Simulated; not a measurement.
# Bi2Ba2S8B2, PBE: a self-consistent calculation at fixed positions

Program: an electronic-structure code (development build), plane waves with its own PAW datasets. The cell is strained, with displaced atoms. It was generated, and needn't be a real material.

## Input

Lengths are in Å, energies in eV and positions fractional. Keys for the starting density, mixing and convergence are left out.

```yaml
crystal:
  lattice:
    - [-0.014394, 6.309926, -0.008684]
    - [7.420259, -3.172235, -0.045488]
    - [1.5532, 0.006792, -7.448289]
  atoms:
    - { symbol: Bi, position: [0.45702, 0.912552, 0.268984] }
    - { symbol: Bi, position: [0.543501, 0.101901, 0.743412] }
    - { symbol: Ba, position: [0.824368, 0.636075, 0.703715] }
    - { symbol: Ba, position: [0.153702, 0.356744, 0.31835] }
    - { symbol: S, position: [0.303033, 0.673215, 0.567059] }
    - { symbol: S, position: [0.669868, 0.325489, 0.442243] }
    - { symbol: S, position: [0.955757, 0.932038, 0.3257] }
    - { symbol: S, position: [0.060034, 0.081969, 0.666271] }
    - { symbol: S, position: [0.631453, 0.723508, 0.072717] }
    - { symbol: S, position: [0.883221, 0.269175, 0.938594] }
    - { symbol: S, position: [0.380746, 0.286779, 0.928183] }
    - { symbol: S, position: [0.105474, 0.710355, 0.060011] }
    - { symbol: B, position: [0.93231, 0.812281, 0.138019] }
    - { symbol: B, position: [0.083533, 0.205351, 0.845378] }
kpoints:
  mp_grid: { grid: [3, 3, 3], shift: [0.5, 0.0, 0.5] }
magnetization:
  spin_polarized: false
scf:
  occupations: { method: cold, width: 0.0146 }
hamiltonian:
  pseudopotentials: { kind: paw }
  xc: pbe
basis:
  ecutwfc: 420
```

## Result

- Free energy: -44233.0340 eV per cell, -3159.5024 eV per atom (its zero depends on the PAW datasets)
- Energy extrapolated to zero smearing: -44233.0340 eV per cell
- Valence electrons: 104
- k-points at the start of the run: 14
- Spin: not polarised

Electrons near each atom are the smooth valence density's integral over a sphere (radii in Å: Bi 1.40, Ba 1.40, S 1.32, B 1.15). The spheres may overlap, only waves up to 11 Å⁻¹ are summed, and the values aren't ionic charges.

| Atom | Electrons |
|---|---|
| Bi 1 | 12.60 |
| Bi 2 | 12.69 |
| Ba 3 | 7.34 |
| Ba 4 | 7.35 |
| S 5 | 5.25 |
| S 6 | 5.27 |
| S 7 | 5.46 |
| S 8 | 5.52 |
| S 9 | 5.43 |
| S 10 | 5.58 |
| S 11 | 5.43 |
| S 12 | 5.52 |
| B 13 | 3.30 |
| B 14 | 3.36 |

Long-wave Fourier components of the smooth valence density, as the integral over the cell of the density times exp(-iG·r), in electrons:

| h k l | d, Å | Re | Im |
|---|---|---|---|
| 0 0 1 | 7.438 | -0.32 | 0.81 |
| 0 1 0 | 7.247 | 13.6 | -1.75 |
| 0 1 1 | 5.842 | 14.4 | -0.60 |
| 1 -1 0 | 5.796 | -10.7 | -1.16 |
| 1 0 0 | 5.775 | -6.21 | 0.05 |
| 1 0 1 | 4.765 | -6.37 | 0.86 |
| 1 -1 -1 | 4.764 | -8.43 | -0.95 |
| 0 1 -1 | 4.717 | -14.9 | 2.02 |
| 1 -1 1 | 4.401 | 14.3 | -0.05 |
| 1 0 -1 | 4.381 | 9.09 | 2.26 |
| 1 -2 0 | 3.845 | -9.96 | -0.11 |
| 1 1 0 | 3.826 | -10.7 | 0.54 |
| 0 0 2 | 3.719 | -15.9 | 1.90 |
| 1 -2 -1 | 3.674 | -11.4 | -1.09 |

This state isn't known to be the ground state.
